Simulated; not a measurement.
# Li8S8Rb8, r2SCAN: a self-consistent calculation at fixed positions

Program: an electronic-structure code (development build), plane waves with its own PAW datasets. The cell is strained, with displaced atoms. It was generated, and needn't be a real material.

## Input

Lengths are in Å, energies in eV and positions fractional. Keys for the starting density, mixing and convergence are left out.

```yaml
crystal:
  lattice:
    - [8.873847, 0.006036, -0.138045]
    - [0.006036, 8.86678, -0.135362]
    - [-0.113191, -0.110992, 7.270879]
  atoms:
    - { symbol: Li, position: [0.996609, 0.993749, 0.967745] }
    - { symbol: Li, position: [0.018294, 0.505253, 0.988669] }
    - { symbol: Li, position: [0.503695, 0.011103, 0.009851] }
    - { symbol: Li, position: [0.503607, 0.484, 0.021555] }
    - { symbol: Li, position: [0.258838, 0.239342, 0.993465] }
    - { symbol: Li, position: [0.250284, 0.739666, 0.018183] }
    - { symbol: Li, position: [0.735222, 0.262712, 0.026338] }
    - { symbol: Li, position: [0.724291, 0.763931, 0.014128] }
    - { symbol: S, position: [0.017072, 0.20429, 0.149637] }
    - { symbol: S, position: [0.010094, 0.769101, 0.167538] }
    - { symbol: S, position: [0.519108, 0.226436, 0.148912] }
    - { symbol: S, position: [0.512567, 0.753044, 0.170137] }
    - { symbol: S, position: [0.226604, 0.991646, 0.812537] }
    - { symbol: S, position: [0.259831, 0.478821, 0.827757] }
    - { symbol: S, position: [0.773316, 0.008795, 0.826534] }
    - { symbol: S, position: [0.773647, 0.504353, 0.834429] }
    - { symbol: Rb, position: [0.024217, 0.2232, 0.664486] }
    - { symbol: Rb, position: [0.988772, 0.762754, 0.702257] }
    - { symbol: Rb, position: [0.523025, 0.259277, 0.68952] }
    - { symbol: Rb, position: [0.490531, 0.736933, 0.639704] }
    - { symbol: Rb, position: [0.267615, 0.013902, 0.334408] }
    - { symbol: Rb, position: [0.247285, 0.497891, 0.354195] }
    - { symbol: Rb, position: [0.761017, 0.000876, 0.324446] }
    - { symbol: Rb, position: [0.759152, 0.514164, 0.371248] }
kpoints:
  mp_grid: { grid: [2, 2, 3], shift: [0.0, 0.0, 0.5] }
magnetization:
  spin_polarized: false
scf:
  occupations: { method: fermi_dirac }
  lower_state_search: "off"
hamiltonian:
  pseudopotentials: { kind: paw }
  xc: r2scan
basis:
  ecutwfc: 500
```

## Result

- Free energy: -35142.3989 eV per cell, -1464.2666 eV per atom (its zero depends on the PAW datasets)
- Energy extrapolated to zero smearing: -35142.3989 eV per cell
- Valence electrons: 144
- k-points at the start of the run: 8
- Spin: not polarised

Electrons near each atom are the smooth valence density's integral over a sphere (radii in Å: Li 1.40, S 1.32, Rb 1.40). The spheres may overlap, only waves up to 11 Å⁻¹ are summed, and the values aren't ionic charges.

| Atom | Electrons |
|---|---|
| Li 1 | 3.33 |
| Li 2 | 2.72 |
| Li 3 | 2.93 |
| Li 4 | 2.70 |
| Li 5 | 2.84 |
| Li 6 | 2.72 |
| Li 7 | 2.94 |
| Li 8 | 2.85 |
| S 9 | 5.34 |
| S 10 | 5.33 |
| S 11 | 5.45 |
| S 12 | 5.37 |
| S 13 | 5.37 |
| S 14 | 5.35 |
| S 15 | 5.37 |
| S 16 | 5.33 |
| Rb 17 | 7.52 |
| Rb 18 | 7.53 |
| Rb 19 | 7.50 |
| Rb 20 | 7.47 |
| Rb 21 | 7.50 |
| Rb 22 | 7.47 |
| Rb 23 | 7.51 |
| Rb 24 | 7.47 |

Long-wave Fourier components of the smooth valence density, as the integral over the cell of the density times exp(-iG·r), in electrons:

| h k l | d, Å | Re | Im |
|---|---|---|---|
| 1 0 0 | 8.871 | 1.74 | -0.01 |
| 0 1 0 | 8.864 | 4.32 | -0.70 |
| 0 0 1 | 7.266 | 12.0 | 2.36 |
| 1 1 0 | 6.272 | 2.60 | 1.07 |
| 1 -1 0 | 6.268 | 5.96 | -0.77 |
| 1 0 -1 | 5.709 | 0.92 | -2.98 |
| 0 1 -1 | 5.705 | 1.37 | 0.61 |
| 1 0 1 | 5.537 | 1.77 | 4.08 |
| 0 1 1 | 5.537 | 4.63 | -4.31 |
| 1 1 -1 | 4.854 | 1.66 | 2.14 |
| 1 -1 -1 | 4.747 | -2.82 | -4.95 |
| 1 -1 1 | 4.745 | 2.05 | 0.41 |
| 1 1 1 | 4.649 | -0.01 | 7.75 |
| 2 0 0 | 4.435 | 0.00 | -2.25 |

This state isn't known to be the ground state.
